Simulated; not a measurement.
# TiLi2O2, Hartree-Fock: a self-consistent calculation at fixed positions

Program: an electronic-structure code (development build), plane waves with its own PAW datasets. The cell is a known structure type with other elements put in, at an estimated volume. It was generated, and needn't be a real material.

## Input

Lengths are in Å, energies in eV and positions fractional. Keys for the starting density, mixing and convergence are left out.

```yaml
crystal:
  lattice:
    - [0.0, 2.846932, 0.0]
    - [3.834497, 0.0, 0.0]
    - [1.917248, 1.423466, -4.62332]
  atoms:
    - { symbol: Ti, position: [0.0, 0.5, 0.0], spin: 1.0 }
    - { symbol: Li, position: [0.293, 0.793, 0.414] }
    - { symbol: Li, position: [0.707, 0.207, 0.586] }
    - { symbol: O, position: [0.356, 0.356, 0.288] }
    - { symbol: O, position: [0.644, 0.644, 0.712] }
kpoints:
  mp_grid: { grid: [7, 5, 4], shift: [0, 0, 0] }
magnetization:
  spin_polarized: true
scf:
  occupations: { method: cold, width: 0.1992 }
hamiltonian:
  pseudopotentials: { kind: paw }
  xc: hf
basis:
  ecutwfc: 420
```

## Result

- Free energy: -4006.3944 eV per cell, -801.2789 eV per atom (its zero depends on the PAW datasets)
- Energy extrapolated to zero smearing: -4006.3944 eV per cell
- Valence electrons: 30
- k-points at the start of the run: 71
- Spin: collinear
- Total spin moment of the cell: about 1.8 μB

Electrons near each atom are the smooth valence density's integral over a sphere (radii in Å: Ti 1.40, Li 1.40, O 0.95). The spheres may overlap, only waves up to 11 Å⁻¹ are summed, and the values aren't ionic charges. The spin moments are the program's own, from other spheres that don't overlap.

| Atom | Electrons | Spin moment, μB |
|---|---|---|
| Ti 1 | 11.55 | 0.82 |
| Li 2 | 3.68 | 0.01 |
| Li 3 | 3.68 | 0.01 |
| O 4 | 5.97 | 0.05 |
| O 5 | 5.97 | 0.05 |

Long-wave Fourier components of the smooth valence density, as its integral over the cell times exp(-iG·r), in electrons:

| h k l | d, Å | Re | Im |
|---|---|---|---|
| 0 0 1 | 4.623 | 2.68 | 0.00 |
| 0 1 0 | 3.542 | -13.1 | 0.00 |
| 0 1 1 | 3.542 | -13.1 | 0.00 |
| 1 0 0 | 2.721 | 0.40 | 0.00 |
| 1 0 1 | 2.721 | 0.40 | 0.00 |
| 0 1 2 | 2.402 | -1.11 | 0.00 |
| 0 1 -1 | 2.402 | -1.11 | 0.00 |
| 0 0 2 | 2.312 | 0.56 | 0.00 |
| 1 1 1 | 2.286 | -1.54 | 0.00 |
| 1 -1 0 | 2.286 | -1.54 | 0.00 |
| 1 0 2 | 2.091 | 13.5 | 0.00 |
| 1 0 -1 | 2.091 | 13.5 | 0.00 |
| 1 -1 1 | 2.049 | -3.84 | 0.00 |
| 1 1 0 | 2.049 | -3.84 | 0.00 |

This state isn't known to be the ground state. A hybrid can settle in a wrong state on a partly filled d or f shell, so these values are doubtful.
